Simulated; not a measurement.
# Ti10Rh2Sb4, PBE: a self-consistent calculation at fixed positions

Program: an electronic-structure code (development build), plane waves with its own PAW datasets. The cell is strained, with displaced atoms. It was generated, and needn't be a real material.

## Input

Lengths are in Å, energies in eV and positions fractional. Keys for the starting density, mixing and convergence are left out.

```yaml
crystal:
  lattice:
    - [-0.131979, 0.016064, 5.446704]
    - [5.183871, -5.163155, 2.577286]
    - [5.132252, 4.979557, -2.837718]
  atoms:
    - { symbol: Ti, position: [0.215482, 0.845558, 0.274221] }
    - { symbol: Ti, position: [0.06904, 0.731094, 0.857092] }
    - { symbol: Ti, position: [0.808954, 0.124108, 0.719592] }
    - { symbol: Ti, position: [0.959338, 0.306425, 0.172548] }
    - { symbol: Ti, position: [0.335101, 0.26939, 0.861804] }
    - { symbol: Ti, position: [0.46496, 0.843384, 0.740273] }
    - { symbol: Ti, position: [0.786101, 0.689854, 0.140597] }
    - { symbol: Ti, position: [0.588322, 0.138896, 0.274428] }
    - { symbol: Ti, position: [0.728324, 0.504379, 0.493086] }
    - { symbol: Ti, position: [0.233189, 0.493974, 0.501177] }
    - { symbol: Rh, position: [0.247394, 0.003056, 0.994628] }
    - { symbol: Rh, position: [0.765974, 0.997599, 0.009861] }
    - { symbol: Sb, position: [0.670563, 0.487334, 0.821126] }
    - { symbol: Sb, position: [0.202255, 0.184697, 0.488211] }
    - { symbol: Sb, position: [0.291776, 0.513434, 0.167485] }
    - { symbol: Sb, position: [0.886118, 0.810663, 0.526404] }
kpoints:
  mp_grid: { grid: [4, 3, 3], shift: [0.5, 0.0, 0.5] }
magnetization:
  spin_polarized: false
scf:
  occupations: { method: fermi_dirac }
  lower_state_search: "off"
hamiltonian:
  pseudopotentials: { kind: paw }
  xc: pbe
basis:
  ecutwfc: 420
```

## Result

- Free energy: -63745.6539 eV per cell, -3984.1034 eV per atom (its zero depends on the PAW datasets)
- Energy extrapolated to zero smearing: -63745.3246 eV per cell
- Valence electrons: 214
- k-points at the start of the run: 18
- Spin: not polarised

Electrons near each atom are the smooth valence density's integral over a sphere (radii in Å: Ti 1.40, Rh 1.40, Sb 1.40). The spheres may overlap, only waves up to 11 Å⁻¹ are summed, and the values aren't ionic charges.

| Atom | Electrons |
|---|---|
| Ti 1 | 10.98 |
| Ti 2 | 11.14 |
| Ti 3 | 10.96 |
| Ti 4 | 11.08 |
| Ti 5 | 10.89 |
| Ti 6 | 10.93 |
| Ti 7 | 11.02 |
| Ti 8 | 10.85 |
| Ti 9 | 11.00 |
| Ti 10 | 11.29 |
| Rh 11 | 16.51 |
| Rh 12 | 16.59 |
| Sb 13 | 13.45 |
| Sb 14 | 13.53 |
| Sb 15 | 13.55 |
| Sb 16 | 13.50 |

Long-wave Fourier components of the smooth valence density, as its integral over the cell times exp(-iG·r), in electrons:

| h k l | d, Å | Re | Im |
|---|---|---|---|
| 0 1 0 | 7.364 | 9.45 | 2.03 |
| 0 0 1 | 7.106 | 14.9 | -0.35 |
| 0 1 1 | 5.151 | 16.2 | 6.74 |
| 0 1 -1 | 5.077 | 22.1 | -2.40 |
| 1 0 -1 | 4.913 | 6.33 | 8.89 |
| 1 0 0 | 4.806 | 8.49 | -2.71 |
| 1 1 -1 | 4.787 | 0.16 | -3.88 |
| 1 1 0 | 4.716 | -3.78 | 9.48 |
| 0 2 0 | 3.682 | 10.9 | -1.82 |
| 1 -1 -1 | 3.625 | -15.3 | -8.88 |
| 1 -1 0 | 3.568 | 10.2 | -8.59 |
| 1 0 -2 | 3.554 | 6.47 | 4.18 |
| 0 0 2 | 3.553 | 7.61 | -0.56 |
| 1 1 -2 | 3.494 | -22.9 | -0.69 |

This state isn't known to be the ground state.
